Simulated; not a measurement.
# Li3TmNb2, PBE +U: a self-consistent calculation at fixed positions

Program: an electronic-structure code (development build), plane waves with its own PAW datasets. The cell is a known structure type with other elements put in, at an estimated volume. It was generated, and needn't be a real material.

## Input

Lengths are in Å, energies in eV and positions fractional. Keys for the starting density, mixing and convergence are left out.

```yaml
crystal:
  lattice:
    - [4.17229703, 0.0, 0.0]
    - [-2.08614851, 3.61331678, 0.0]
    - [0.0, 0.0, 6.61959708]
  atoms:
    - { symbol: Li, position: [0.3333, 0.6667, 0.643], spin: 0.0 }
    - { symbol: Li, position: [0.6667, 0.3333, 0.357], spin: 0.0 }
    - { symbol: Li, position: [0.0, 0.0, 0.5], spin: 0.0 }
    - { symbol: Tm, position: [0.0, 0.0, 0.0], spin: 2.0 }
    - { symbol: Nb, position: [0.3333, 0.6667, 0.24612], spin: 1.0 }
    - { symbol: Nb, position: [0.6667, 0.3333, 0.75388], spin: 1.0 }
kpoints:
  mp_grid: { grid: [5, 5, 3], shift: [0.0, 0.0, 0.0] }
magnetization:
  spin_polarized: true
scf:
  occupations: { method: fermi_dirac, width: 0.0537 }
  lower_state_search: full
hamiltonian:
  pseudopotentials: { kind: paw }
  xc: pbe
  hubbard:
    projectors: all-electron-ortho-atomic
    sites: [{ species: Tm, l: f, u_eff: 2.75 }]
basis:
  ecutwfc: 420
```

## Result

- Free energy: -22623.9056 eV per cell, -3770.6509 eV per atom (its zero depends on the PAW datasets)
- Energy extrapolated to zero smearing: -22623.8788 eV per cell
- Valence electrons: 58
- k-points at the start of the run: 38 (the crystal's symmetry wasn't imposed)
- Spin: collinear
- Total spin moment of the cell: about 1.1 μB

Electrons near each atom are the smooth valence density's integral over a sphere (radii in Å: Li 1.40, Tm 1.40, Nb 1.40). The spheres may overlap, only waves up to 11 Å⁻¹ are summed, and the values aren't ionic charges. The spin moments are the program's own, from other spheres that don't overlap.

| Atom | Electrons | Spin moment, μB |
|---|---|---|
| Li 1 | 3.32 | -0.01 |
| Li 2 | 3.32 | 0.02 |
| Li 3 | 3.05 | 0.00 |
| Tm 4 | 21.15 | 1.19 |
| Nb 5 | 11.26 | 0.38 |
| Nb 6 | 11.26 | -0.42 |

Eigenvalues of the Hubbard occupation matrices (spin up; spin down):

- Tm 4 4f: 0.98 0.98 0.98 0.98 0.98 0.98 1.00; 0.00 0.94 0.94 0.95 0.96 0.97 0.97

Long-wave Fourier components of the smooth valence density, as its integral over the cell times exp(-iG·r), in electrons:

| h k l | d, Å | Re | Im |
|---|---|---|---|
| 0 0 1 | 6.620 | 15.4 | 0.00 |
| 0 1 0 | 3.613 | 9.30 | 0.00 |
| 1 0 0 | 3.613 | 9.30 | 0.00 |
| 1 -1 0 | 3.613 | 9.29 | 0.00 |
| 0 0 2 | 3.310 | 2.86 | 0.00 |
| 0 1 1 | 3.172 | 25.0 | 0.00 |
| 0 1 -1 | 3.172 | 5.61 | 0.00 |
| 1 0 1 | 3.172 | 5.61 | 0.00 |
| 1 0 -1 | 3.172 | 25.0 | 0.00 |
| 1 -1 1 | 3.172 | 25.0 | 0.00 |
| 1 -1 -1 | 3.172 | 5.62 | 0.00 |
| 0 1 2 | 2.441 | 24.1 | 0.00 |
| 0 1 -2 | 2.441 | 17.7 | 0.00 |
| 1 0 2 | 2.441 | 17.7 | 0.00 |

This state isn't known to be the ground state. An open f shell has many self-consistent states, and a run often ends in a higher one.
